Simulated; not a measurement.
# Se4HgIn2, HSE06: a self-consistent calculation at fixed positions

Program: an electronic-structure code (development build), plane waves with its own PAW datasets. The cell is strained, with displaced atoms. It was generated, and needn't be a real material.

## Input

Lengths are in Å, energies in eV and positions fractional. Keys for the starting density, mixing and convergence are left out.

```yaml
crystal:
  lattice:
    - [-0.003052, 5.790973, 0.005084]
    - [5.755257, -0.003052, -0.012942]
    - [2.88935, 2.888756, -5.896906]
  atoms:
    - { symbol: Se, position: [0.359732, 0.395007, 0.729326] }
    - { symbol: Se, position: [0.579602, 0.058895, 0.287878] }
    - { symbol: Se, position: [0.893643, 0.867818, 0.72734] }
    - { symbol: Se, position: [0.153314, 0.643099, 0.255305] }
    - { symbol: Hg, position: [0.016957, 0.014205, 0.016959] }
    - { symbol: In, position: [0.750612, 0.243783, 0.504148] }
    - { symbol: In, position: [0.533486, 0.49614, 0.984041] }
kpoints:
  mp_grid: { grid: [2, 2, 2], shift: [0, 0, 0] }
magnetization:
  spin_polarized: false
scf:
  occupations: { method: fermi_dirac }
hamiltonian:
  pseudopotentials: { kind: paw }
  xc: hse06
basis:
  ecutwfc: 420
```

## Result

The hybrid ran on the mesh above. Its free energy and density were then corrected to a 4×4×3 mesh, by adding the change that a PBE run showed between the two meshes.

- Free energy: -46905.6581 eV per cell, -6700.8083 eV per atom (its zero depends on the PAW datasets)
- Valence electrons: 110
- k-points at the start of the run: 8
- Spin: not polarised

Electrons near each atom are the smooth valence density's integral over a sphere (radii in Å: Se 1.40, Hg 1.40, In 1.40). The spheres may overlap, only waves up to 11 Å⁻¹ are summed, and the values aren't ionic charges.

| Atom | Electrons |
|---|---|
| Se 1 | 15.13 |
| Se 2 | 15.00 |
| Se 3 | 15.13 |
| Se 4 | 15.06 |
| Hg 5 | 18.71 |
| In 6 | 11.47 |
| In 7 | 11.46 |

Long-wave Fourier components of the smooth valence density, as the integral over the cell of the density times exp(-iG·r), in electrons:

| h k l | d, Å | Re | Im |
|---|---|---|---|
| 0 0 1 | 5.893 | 9.51 | -0.33 |
| 1 0 0 | 5.201 | 4.37 | 3.90 |
| 1 0 1 | 5.194 | 5.10 | -7.87 |
| 0 1 1 | 5.181 | 7.58 | 0.76 |
| 0 1 0 | 5.162 | 9.41 | -4.47 |
| 1 -1 0 | 4.084 | 14.6 | 1.21 |
| 1 1 1 | 4.080 | 12.5 | -5.99 |
| 1 -1 -1 | 3.364 | 28.0 | -47.7 |
| 1 1 2 | 3.357 | 32.6 | -50.5 |
| 1 1 0 | 3.351 | 26.7 | 39.7 |
| 1 -1 1 | 3.350 | 31.4 | 41.8 |
| 1 0 -1 | 3.254 | 9.98 | -11.2 |
| 0 1 2 | 3.252 | 5.61 | -15.7 |
| 1 0 2 | 3.248 | 3.75 | 5.18 |

This state isn't known to be the ground state.
